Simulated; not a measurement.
# Mn2Ge2O6, a composed functional: a self-consistent calculation at fixed positions

Program: an electronic-structure code (development build), plane waves with its own PAW datasets. The cell is a slab in vacuum. It was generated, and needn't be a real material.

## Input

Lengths are in Å, energies in eV and positions fractional. Keys for the starting density, mixing and convergence are left out.

```yaml
crystal:
  lattice:
    - [4.820643, 0.0, 0.0]
    - [-0.013863, 5.446679, 0.0]
    - [0.0, 0.0, 20.00720622]
  atoms:
    - { symbol: Mn, position: [0.306681, 0.34255, 0.53340664], spin: 4.5 }
    - { symbol: Mn, position: [0.261053, 0.969304, 0.42484692], spin: -4.5 }
    - { symbol: Ge, position: [0.815013, 0.480111, 0.43116455], spin: 0.0 }
    - { symbol: Ge, position: [0.805289, 0.844354, 0.53877902], spin: 0.0 }
    - { symbol: O, position: [0.584487, 0.110188, 0.57027351], spin: 0.0 }
    - { symbol: O, position: [0.147802, 0.981713, 0.53041287], spin: 0.0 }
    - { symbol: O, position: [0.640159, 0.856163, 0.4484675], spin: 0.0 }
    - { symbol: O, position: [0.471728, 0.632888, 0.57515308], spin: 0.0 }
    - { symbol: O, position: [0.458822, 0.316326, 0.43775434], spin: 0.0 }
    - { symbol: O, position: [0.914276, 0.506939, 0.51855664], spin: 0.0 }
kpoints:
  mp_grid: { grid: [4, 4, 1], shift: [0.0, 0.0, 0.0] }
magnetization:
  spin_polarized: true
scf:
  occupations: { method: gaussian, width: 0.0199 }
hamiltonian:
  pseudopotentials: { kind: paw }
  xc: { exchange: { pbe: 0.32, slater: 0.68 }, correlation: lda }
efield:
  axis: 3
  dipole_correction: true
basis:
  ecutwfc: 420
```

## Result

- Free energy: -19603.9310 eV per cell, -1960.3931 eV per atom (its zero depends on the PAW datasets)
- Energy extrapolated to zero smearing: -19603.9306 eV per cell
- Valence electrons: 94
- k-points at the start of the run: 10
- Spin: collinear
- Total spin moment of the cell: about -2.0 μB

Electrons near each atom are the smooth valence density's integral over a sphere (radii in Å: Mn 1.40, Ge 1.40, O 0.95). The spheres may overlap, only waves up to 11 Å⁻¹ are summed, and the values aren't ionic charges. The spin moments are the program's own, from other spheres that don't overlap.

| Atom | Electrons | Spin moment, μB |
|---|---|---|
| Mn 1 | 14.49 | 2.75 |
| Mn 2 | 14.00 | -3.77 |
| Ge 3 | 13.24 | -0.01 |
| Ge 4 | 13.69 | 0.01 |
| O 5 | 5.53 | -0.09 |
| O 6 | 5.62 | -0.07 |
| O 7 | 5.61 | -0.06 |
| O 8 | 5.45 | -0.16 |
| O 9 | 5.60 | -0.06 |
| O 10 | 5.69 | -0.03 |

Long-wave Fourier components of the smooth valence density, as the integral over the cell of the density times exp(-iG·r), in electrons:

| h k l | d, Å | Re | Im |
|---|---|---|---|
| 0 0 1 | 20.007 | -87.3 | -3.10 |
| 0 0 2 | 10.004 | 69.1 | 4.48 |
| 0 0 3 | 6.669 | -43.6 | -3.05 |
| 0 1 0 | 5.447 | 1.98 | 0.72 |
| 0 1 1 | 5.255 | -2.31 | -0.82 |
| 0 1 -1 | 5.255 | -0.92 | -0.35 |
| 0 0 4 | 5.002 | 16.7 | -1.28 |
| 1 0 0 | 4.821 | -7.68 | 0.42 |
| 0 1 2 | 4.784 | 1.78 | 0.51 |
| 0 1 -2 | 4.784 | -0.55 | -0.02 |
| 1 0 1 | 4.686 | 5.70 | -2.24 |
| 1 0 -1 | 4.686 | 7.17 | 1.27 |
| 1 0 2 | 4.343 | -2.03 | 3.28 |
| 1 0 -2 | 4.343 | -4.04 | -2.04 |

This state isn't known to be the ground state.
